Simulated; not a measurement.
# Pb2Pd4Gd4, r2SCAN: a self-consistent calculation at fixed positions

Program: an electronic-structure code (development build), plane waves with its own PAW datasets. The cell is strained, with displaced atoms. It was generated, and needn't be a real material.

## Input

Lengths are in Å, energies in eV and positions fractional. Keys for the starting density, mixing and convergence are left out.

```yaml
crystal:
  lattice:
    - [7.859681, 0.013596, -0.011345]
    - [0.013596, 7.865722, 0.010538]
    - [-0.005423, 0.005038, 3.749255]
  atoms:
    - { symbol: Pb, position: [0.997806, 0.992666, 0.029788], spin: 0.0 }
    - { symbol: Pb, position: [0.497874, 0.492358, 0.978069], spin: 0.0 }
    - { symbol: Pd, position: [0.371464, 0.891947, 0.998471], spin: 1.0 }
    - { symbol: Pd, position: [0.126411, 0.388187, 0.994399], spin: 1.0 }
    - { symbol: Pd, position: [0.61851, 0.117834, 0.998522], spin: 1.0 }
    - { symbol: Pd, position: [0.876084, 0.612709, 0.017719], spin: 1.0 }
    - { symbol: Gd, position: [0.17939, 0.671993, 0.487117], spin: 7.0 }
    - { symbol: Gd, position: [0.320379, 0.195327, 0.51212], spin: 7.0 }
    - { symbol: Gd, position: [0.829115, 0.331556, 0.487743], spin: 7.0 }
    - { symbol: Gd, position: [0.688052, 0.83878, 0.516712], spin: 7.0 }
kpoints:
  mp_grid: { grid: [3, 3, 5], shift: [0.0, 0.0, 0.0] }
magnetization:
  spin_polarized: true
scf:
  occupations: { method: fermi_dirac }
hamiltonian:
  pseudopotentials: { kind: paw }
  xc: r2scan
basis:
  ecutwfc: 500
```

## Result

- Free energy: -89177.7713 eV per cell, -8917.7771 eV per atom (its zero depends on the PAW datasets)
- Energy extrapolated to zero smearing: -89177.6729 eV per cell
- Valence electrons: 172
- k-points at the start of the run: 23
- Spin: collinear
- Total spin moment of the cell: about 29.2 μB

Electrons near each atom are the smooth valence density's integral over a sphere (radii in Å: Pb 1.40, Pd 1.40, Gd 1.40). The spheres may overlap, only waves up to 11 Å⁻¹ are summed, and the values aren't ionic charges. The spin moments are the program's own, from other spheres that don't overlap.

| Atom | Electrons | Spin moment, μB |
|---|---|---|
| Pb 1 | 12.11 | -0.02 |
| Pb 2 | 12.12 | -0.02 |
| Pd 3 | 17.37 | -0.03 |
| Pd 4 | 17.48 | -0.02 |
| Pd 5 | 17.41 | -0.03 |
| Pd 6 | 17.43 | -0.02 |
| Gd 7 | 15.69 | 7.09 |
| Gd 8 | 15.71 | 7.06 |
| Gd 9 | 15.69 | 7.08 |
| Gd 10 | 15.68 | 7.08 |

Long-wave Fourier components of the smooth valence density, as its integral over the cell times exp(-iG·r), in electrons:

| h k l | d, Å | Re | Im |
|---|---|---|---|
| 0 1 0 | 7.866 | -1.65 | -2.08 |
| 1 0 0 | 7.860 | 1.37 | -0.99 |
| 1 1 0 | 5.569 | -24.0 | 5.05 |
| 1 -1 0 | 5.550 | -21.6 | -0.70 |
| 0 2 0 | 3.933 | -1.21 | 5.15 |
| 2 0 0 | 3.930 | -12.3 | 2.27 |
| 0 0 1 | 3.749 | 23.6 | -0.95 |
| 1 2 0 | 3.522 | 2.55 | 3.01 |
| 2 1 0 | 3.520 | -1.75 | -3.12 |
| 1 -2 0 | 3.512 | -1.95 | 2.34 |
| 2 -1 0 | 3.511 | 1.89 | 0.64 |
| 0 1 1 | 3.388 | 2.24 | 0.36 |
| 1 0 -1 | 3.388 | -2.45 | 4.56 |
| 0 1 -1 | 3.381 | -0.17 | 0.41 |

This state isn't known to be the ground state.
